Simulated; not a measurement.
# Co4N2, PBEsol: a self-consistent calculation at fixed positions

Program: an electronic-structure code (development build), plane waves with its own PAW datasets. The cell is a slab in vacuum. It was generated, and needn't be a real material.

## Input

Lengths are in Å, energies in eV and positions fractional. Keys for the starting density, mixing and convergence are left out.

```yaml
crystal:
  lattice:
    - [6.269757, 0.0, 0.0]
    - [-0.158646, 2.859069, 0.0]
    - [0.0, 0.0, 16.920479]
  atoms:
    - { symbol: Co, position: [0.173463, 0.988239, 0.05872] }
    - { symbol: Co, position: [0.848761, 0.435478, 0.124288] }
    - { symbol: Co, position: [0.593602, 0.988734, 0.032218] }
    - { symbol: Co, position: [0.422875, 0.432236, 0.155451] }
    - { symbol: "N", position: [0.881458, 0.952281, 0.044732] }
    - { symbol: "N", position: [0.384706, 0.487356, 0.044552] }
kpoints:
  mp_grid: { grid: [3, 6, 1], shift: [0.5, 0.0, 0.0] }
magnetization:
  spin_polarized: false
scf:
  occupations: { method: methfessel_paxton, width: 0.1978 }
  lower_state_search: "off"
hamiltonian:
  pseudopotentials: { kind: paw }
  xc: pbesol
basis:
  ecutwfc: 420
```

## Result

- Free energy: -21123.0955 eV per cell, -3520.5159 eV per atom (its zero depends on the PAW datasets)
- Energy extrapolated to zero smearing: -21123.0950 eV per cell
- Valence electrons: 78
- k-points at the start of the run: 10
- Spin: not polarised

Electrons near each atom are the smooth valence density's integral over a sphere (radii in Å: Co 1.39, N 1.02). The spheres may overlap, only waves up to 11 Å⁻¹ are summed, and the values aren't ionic charges.

| Atom | Electrons |
|---|---|
| Co 1 | 17.15 |
| Co 2 | 16.62 |
| Co 3 | 17.20 |
| Co 4 | 16.44 |
| N 5 | 4.84 |
| N 6 | 4.88 |

Long-wave Fourier components of the smooth valence density, as its integral over the cell times exp(-iG·r), in electrons:

| h k l | d, Å | Re | Im |
|---|---|---|---|
| 0 0 1 | 16.921 | 63.0 | -37.9 |
| 0 0 2 | 8.460 | 29.1 | -53.7 |
| 1 0 0 | 6.260 | -10.5 | 0.33 |
| 1 0 1 | 5.871 | -7.55 | 5.63 |
| 1 0 -1 | 5.871 | -6.95 | -4.46 |
| 0 0 3 | 5.640 | -0.40 | -43.5 |
| 1 0 2 | 5.032 | -1.26 | 4.53 |
| 1 0 -2 | 5.032 | -1.42 | -3.36 |
| 0 0 4 | 4.230 | -10.1 | -22.3 |
| 1 0 3 | 4.190 | 0.00 | -2.96 |
| 1 0 -3 | 4.190 | -0.36 | 1.62 |
| 1 0 4 | 3.505 | -8.03 | -8.75 |
| 1 0 -4 | 3.505 | -4.45 | 4.10 |
| 0 0 5 | 3.384 | -2.90 | -8.71 |

This state isn't known to be the ground state.
